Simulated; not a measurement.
# Tm3Li3P3, PBE: a self-consistent calculation at fixed positions

Program: an electronic-structure code (development build), plane waves with its own PAW datasets. The cell is a known structure type with other elements put in, at an estimated volume. It was generated, and needn't be a real material.

## Input

Lengths are in Å, energies in eV and positions fractional. Keys for the starting density, mixing and convergence are left out.

```yaml
crystal:
  lattice:
    - [2.28028273, 3.94956271, 0.0]
    - [-2.28028273, 3.94956271, 0.0]
    - [0.0, 0.0, 10.12727413]
  atoms:
    - { symbol: Tm, position: [0.0, 0.0, 0.3334], spin: 2.0 }
    - { symbol: Tm, position: [0.0, 0.0, 0.6666], spin: 2.0 }
    - { symbol: Tm, position: [0.0, 0.0, 0.0], spin: 2.0 }
    - { symbol: Li, position: [0.3333, 0.3334, 0.196] }
    - { symbol: Li, position: [0.3334, 0.3333, 0.804] }
    - { symbol: Li, position: [0.6667, 0.6666, 0.5] }
    - { symbol: P, position: [0.6667, 0.6666, 0.1544] }
    - { symbol: P, position: [0.6666, 0.6667, 0.8456] }
    - { symbol: P, position: [0.3333, 0.3334, 0.5] }
kpoints:
  mp_grid: { grid: [5, 5, 2], shift: [0.0, 0.0, 0.0] }
magnetization:
  spin_polarized: true
scf:
  occupations: { method: fermi_dirac }
hamiltonian:
  pseudopotentials: { kind: paw }
  xc: pbe
basis:
  ecutwfc: 420
```

## Result

- Free energy: -41623.6708 eV per cell, -4624.8523 eV per atom (its zero depends on the PAW datasets)
- Energy extrapolated to zero smearing: -41623.3337 eV per cell
- Valence electrons: 93
- k-points at the start of the run: 26
- Spin: collinear
- Total spin moment of the cell: about 3.6 μB

Electrons near each atom are the smooth valence density's integral over a sphere (radii in Å: Tm 1.40, Li 1.40, P 1.39). The spheres may overlap, only waves up to 11 Å⁻¹ are summed, and the values aren't ionic charges. The spin moments are the program's own, from other spheres that don't overlap.

| Atom | Electrons | Spin moment, μB |
|---|---|---|
| Tm 1 | 20.78 | 1.23 |
| Tm 2 | 20.78 | 1.23 |
| Tm 3 | 20.77 | 1.24 |
| Li 4 | 2.78 | -0.01 |
| Li 5 | 2.78 | -0.01 |
| Li 6 | 2.81 | -0.01 |
| P 7 | 4.41 | 0.00 |
| P 8 | 4.41 | 0.00 |
| P 9 | 4.44 | 0.00 |

Long-wave Fourier components of the smooth valence density, as its integral over the cell times exp(-iG·r), in electrons:

| h k l | d, Å | Re | Im |
|---|---|---|---|
| 0 0 1 | 10.127 | -0.36 | 0.00 |
| 0 0 2 | 5.064 | -0.35 | 0.00 |
| 1 0 0 | 3.950 | 46.5 | 0.72 |
| 0 1 0 | 3.950 | 46.5 | 0.72 |
| 1 1 0 | 3.950 | 46.5 | -0.72 |
| 1 0 1 | 3.680 | 0.19 | 1.89 |
| 1 0 -1 | 3.680 | 0.19 | 1.90 |
| 0 1 1 | 3.680 | 0.20 | 1.90 |
| 0 1 -1 | 3.680 | 0.20 | 1.89 |
| 1 1 1 | 3.680 | 0.19 | -1.89 |
| 1 1 -1 | 3.680 | 0.19 | -1.89 |
| 0 0 3 | 3.376 | 38.1 | 0.00 |
| 0 1 2 | 3.114 | 0.32 | 1.21 |
| 0 1 -2 | 3.114 | 0.32 | 1.21 |

This state isn't known to be the ground state. An open f shell has many self-consistent states, and a run often ends in a higher one.
